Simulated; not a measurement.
# W4Mg4, PBE: a self-consistent calculation at fixed positions

Program: an electronic-structure code (development build), plane waves with its own PAW datasets. The cell is a crystal's, with a point defect. It was generated, and needn't be a real material.

## Input

Lengths are in Å, energies in eV and positions fractional. Keys for the starting density, mixing and convergence are left out.

```yaml
crystal:
  lattice:
    - [9.136221, 0.023696, -0.026188]
    - [0.014329, 5.506055, 0.040303]
    - [0.013897, 0.035105, 4.818146]
  atoms:
    - { symbol: W, position: [0.000185, 0.18159, 0.237347] }
    - { symbol: W, position: [0.49281, 0.19224, 0.229637] }
    - { symbol: Mg, position: [0.99365, 0.808007, 0.745873] }
    - { symbol: W, position: [0.508827, 0.804809, 0.734554] }
    - { symbol: Mg, position: [0.249049, 0.692782, 0.242645] }
    - { symbol: Mg, position: [0.748894, 0.671807, 0.252055] }
    - { symbol: Mg, position: [0.253247, 0.317069, 0.741155] }
    - { symbol: W, position: [0.745609, 0.318323, 0.742363] }
kpoints:
  mp_grid: { grid: [2, 3, 4], shift: [0.0, 0.5, 0.5] }
magnetization:
  spin_polarized: false
scf:
  occupations: { method: fermi_dirac }
  lower_state_search: "off"
hamiltonian:
  pseudopotentials: { kind: paw }
  xc: pbe
basis:
  ecutwfc: 420
```

## Result

- Free energy: -49216.8489 eV per cell, -6152.1061 eV per atom (its zero depends on the PAW datasets)
- Energy extrapolated to zero smearing: -49216.6448 eV per cell
- Valence electrons: 96
- k-points at the start of the run: 12
- Spin: not polarised

Electrons near each atom are the smooth valence density's integral over a sphere (radii in Å: W 1.40, Mg 1.40). The spheres may overlap, only waves up to 11 Å⁻¹ are summed, and the values aren't ionic charges.

| Atom | Electrons |
|---|---|
| W 1 | 11.79 |
| W 2 | 11.73 |
| Mg 3 | 8.70 |
| W 4 | 11.74 |
| Mg 5 | 8.69 |
| Mg 6 | 8.71 |
| Mg 7 | 8.70 |
| W 8 | 11.73 |

Long-wave Fourier components of the smooth valence density, as its integral over the cell times exp(-iG·r), in electrons:

| h k l | d, Å | Re | Im |
|---|---|---|---|
| 1 0 0 | 9.136 | -4.02 | 3.99 |
| 0 1 0 | 5.506 | 0.27 | -4.50 |
| 0 0 1 | 4.818 | 0.26 | 0.01 |
| 1 1 0 | 4.726 | 1.31 | -3.29 |
| 1 -1 0 | 4.705 | -0.77 | -0.42 |
| 2 0 0 | 4.568 | 3.98 | 0.01 |
| 1 0 -1 | 4.262 | 3.41 | 1.61 |
| 1 0 1 | 4.261 | -2.80 | -2.87 |
| 0 1 1 | 3.652 | -1.93 | -3.23 |
| 0 1 -1 | 3.600 | 3.02 | -0.15 |
| 2 1 0 | 3.525 | 26.1 | 0.54 |
| 2 -1 0 | 3.507 | 23.9 | 0.10 |
| 1 1 1 | 3.395 | 0.19 | 0.49 |
| 1 -1 -1 | 3.387 | 1.07 | -0.51 |

This state isn't known to be the ground state.
